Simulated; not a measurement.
# O3MnLa, ωPBEh: a self-consistent calculation at fixed positions

Program: an electronic-structure code (development build), plane waves with its own PAW datasets. The cell is a known structure type with other elements put in, at an estimated volume. It was generated, and needn't be a real material.

## Input

Lengths are in Å, energies in eV and positions fractional. Keys for the starting density, mixing and convergence are left out.

```yaml
crystal:
  lattice:
    - [3.871155, 0.0, 0.0]
    - [0.0, 3.871155, 0.0]
    - [0.0, 0.0, 3.871155]
  atoms:
    - { symbol: O, position: [0.5, 0.5, 0.0] }
    - { symbol: O, position: [0.0, 0.5, 0.5] }
    - { symbol: O, position: [0.5, 0.0, 0.5] }
    - { symbol: Mn, position: [0.5, 0.5, 0.5], spin: 4.5 }
    - { symbol: La, position: [0.0, 0.0, 0.0] }
kpoints:
  mp_grid: { grid: [3, 3, 3], shift: [0, 0, 0] }
magnetization:
  spin_polarized: true
scf:
  occupations: { method: cold, width: 0.0561 }
hamiltonian:
  pseudopotentials: { kind: paw }
  xc: wpbeh
basis:
  ecutwfc: 420
```

## Result

The hybrid ran on the mesh above. Its free energy and density were then corrected to a 5×5×5 mesh, by adding the change that a PBE run showed between the two meshes.

- Free energy: -11857.1594 eV per cell, -2371.4319 eV per atom (its zero depends on the PAW datasets)
- Valence electrons: 44
- k-points at the start of the run: 4
- Spin: collinear
- Total spin moment of the cell: about 4.2 μB

Electrons near each atom are the smooth valence density's integral over a sphere (radii in Å: O 0.95, Mn 1.40, La 1.40). The spheres may overlap, only waves up to 11 Å⁻¹ are summed, and the values aren't ionic charges. The spin moments are the program's own, from other spheres that don't overlap.

| Atom | Electrons | Spin moment, μB |
|---|---|---|
| O 1 | 5.78 | 0.00 |
| O 2 | 5.78 | 0.00 |
| O 3 | 5.78 | 0.00 |
| Mn 4 | 15.57 | 3.41 |
| La 5 | 8.02 | 0.02 |

Long-wave Fourier components of the smooth valence density, as its integral over the cell times exp(-iG·r), in electrons:

| h k l | d, Å | Re | Im |
|---|---|---|---|
| 0 0 1 | 3.871 | -11.1 | 0.00 |
| 0 1 0 | 3.871 | -11.1 | 0.00 |
| 1 0 0 | 3.871 | -11.1 | 0.00 |
| 0 1 1 | 2.737 | 8.75 | 0.00 |
| 0 1 -1 | 2.737 | 8.75 | 0.00 |
| 1 0 1 | 2.737 | 8.75 | 0.00 |
| 1 0 -1 | 2.737 | 8.75 | 0.00 |
| 1 1 0 | 2.737 | 8.75 | 0.00 |
| 1 -1 0 | 2.737 | 8.75 | 0.00 |
| 1 1 1 | 2.235 | 4.30 | 0.00 |
| 1 1 -1 | 2.235 | 4.30 | 0.00 |
| 1 -1 1 | 2.235 | 4.30 | 0.00 |
| 1 -1 -1 | 2.235 | 4.30 | 0.00 |
| 0 0 2 | 1.936 | 17.2 | 0.00 |

This state isn't known to be the ground state.
